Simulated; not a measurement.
# Zn2Ca2Bi2, r2SCAN: a self-consistent calculation at fixed positions

Program: an electronic-structure code (development build), plane waves with its own PAW datasets. The cell is a known structure type with other elements put in, at an estimated volume. It was generated, and needn't be a real material.

## Input

Lengths are in Å, energies in eV and positions fractional. Keys for the starting density, mixing and convergence are left out.

```yaml
crystal:
  lattice:
    - [4.765149, 0.0, 0.0]
    - [-2.382575, 4.126742, 0.0]
    - [0.0, 0.0, 7.151122]
  atoms:
    - { symbol: Zn, position: [0.3333, 0.6667, 0.25] }
    - { symbol: Zn, position: [0.6666, 0.3333, 0.75] }
    - { symbol: Ca, position: [0.0, 0.0, 0.0] }
    - { symbol: Ca, position: [0.0, 0.0, 0.5] }
    - { symbol: Bi, position: [0.3333, 0.6667, 0.75] }
    - { symbol: Bi, position: [0.6666, 0.3333, 0.25] }
kpoints:
  mp_grid: { grid: [4, 4, 3], shift: [0.0, 0.0, 0.0] }
magnetization:
  spin_polarized: false
scf:
  occupations: { method: fermi_dirac }
  lower_state_search: "off"
hamiltonian:
  pseudopotentials: { kind: paw }
  xc: r2scan
basis:
  ecutwfc: 500
```

## Result

- Free energy: -35119.3458 eV per cell, -5853.2243 eV per atom (its zero depends on the PAW datasets)
- Energy extrapolated to zero smearing: -35119.3021 eV per cell
- Valence electrons: 74
- k-points at the start of the run: 14
- Spin: not polarised

Electrons near each atom are the smooth valence density's integral over a sphere (radii in Å: Zn 1.40, Ca 1.40, Bi 1.40). The spheres may overlap, only waves up to 11 Å⁻¹ are summed, and the values aren't ionic charges.

| Atom | Electrons |
|---|---|
| Zn 1 | 11.27 |
| Zn 2 | 11.27 |
| Ca 3 | 8.47 |
| Ca 4 | 8.47 |
| Bi 5 | 13.06 |
| Bi 6 | 13.06 |

Long-wave Fourier components of the smooth valence density, as its integral over the cell times exp(-iG·r), in electrons:

| h k l | d, Å | Re | Im |
|---|---|---|---|
| 0 1 0 | 4.127 | -6.28 | 0.00 |
| 1 -1 0 | 4.127 | -6.29 | -0.01 |
| 1 0 0 | 4.127 | -6.29 | -0.01 |
| 0 0 2 | 3.576 | -24.5 | 0.00 |
| 0 1 1 | 3.574 | -0.32 | 0.00 |
| 0 1 -1 | 3.574 | 0.32 | 0.00 |
| 1 0 1 | 3.574 | 0.32 | 0.00 |
| 1 0 -1 | 3.574 | -0.32 | 0.00 |
| 1 -1 1 | 3.574 | -0.32 | 0.00 |
| 1 -1 -1 | 3.574 | 0.32 | 0.00 |
| 0 1 2 | 2.702 | 25.0 | 0.00 |
| 0 1 -2 | 2.702 | 25.0 | 0.00 |
| 1 0 2 | 2.702 | 25.0 | 0.00 |
| 1 0 -2 | 2.702 | 25.0 | 0.00 |

This state isn't known to be the ground state.
